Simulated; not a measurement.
# PrAs, a composed functional: a self-consistent calculation at fixed positions

Program: an electronic-structure code (development build), plane waves with its own PAW datasets. The cell is a known structure type with other elements put in, at an estimated volume. It was generated, and needn't be a real material.

## Input

Lengths are in Å, energies in eV and positions fractional. Keys for the starting density, mixing and convergence are left out.

```yaml
crystal:
  lattice:
    - [0.0, 3.061236, 3.061236]
    - [3.061236, 0.0, 3.061236]
    - [3.061236, 3.061236, 0.0]
  atoms:
    - { symbol: Pr, position: [0.5, 0.5, 0.5] }
    - { symbol: As, position: [0.0, 0.0, 0.0] }
kpoints:
  mp_grid: { grid: [3, 3, 3], shift: [0, 0, 0] }
magnetization:
  spin_polarized: false
scf:
  occupations: { method: fermi_dirac }
hamiltonian:
  pseudopotentials: { kind: paw }
  xc: { exchange: pbe, correlation: pbe, exx: { coeff: 0.244 } }
basis:
  ecutwfc: 420
```

## Result

The hybrid ran on the mesh above. Its free energy and density were then corrected to a 5×5×5 mesh, by adding the change that a PBE run showed between the two meshes.

- Free energy: -11795.3253 eV per cell, -5897.6626 eV per atom (its zero depends on the PAW datasets)
- Valence electrons: 28
- k-points at the start of the run: 4
- Spin: not polarised

Electrons near each atom are the smooth valence density's integral over a sphere (radii in Å: Pr 1.40, As 1.40). The spheres may overlap, only waves up to 11 Å⁻¹ are summed, and the values aren't ionic charges.

| Atom | Electrons |
|---|---|
| Pr 1 | 10.28 |
| As 2 | 14.20 |

Long-wave Fourier components of the smooth valence density, as its integral over the cell times exp(-iG·r), in electrons:

| h k l | d, Å | Re | Im |
|---|---|---|---|
| 0 0 1 | 3.535 | 4.43 | 0.00 |
| 0 1 0 | 3.535 | 4.43 | 0.00 |
| 1 0 0 | 3.535 | 4.43 | 0.00 |
| 1 1 1 | 3.535 | 4.43 | 0.00 |
| 0 1 1 | 3.061 | 16.0 | 0.00 |
| 1 0 1 | 3.061 | 16.0 | 0.00 |
| 1 1 0 | 3.061 | 16.0 | 0.00 |
| 1 2 1 | 2.165 | 10.7 | 0.00 |
| 2 1 1 | 2.165 | 10.7 | 0.00 |
| 0 1 -1 | 2.165 | 10.7 | 0.00 |
| 1 0 -1 | 2.165 | 10.7 | 0.00 |
| 1 1 2 | 2.165 | 10.7 | 0.00 |
| 1 -1 0 | 2.165 | 10.7 | 0.00 |
| 0 1 2 | 1.846 | 4.59 | 0.00 |

A later search on this cell and these settings reached a lower state, so the state above isn't the ground state.
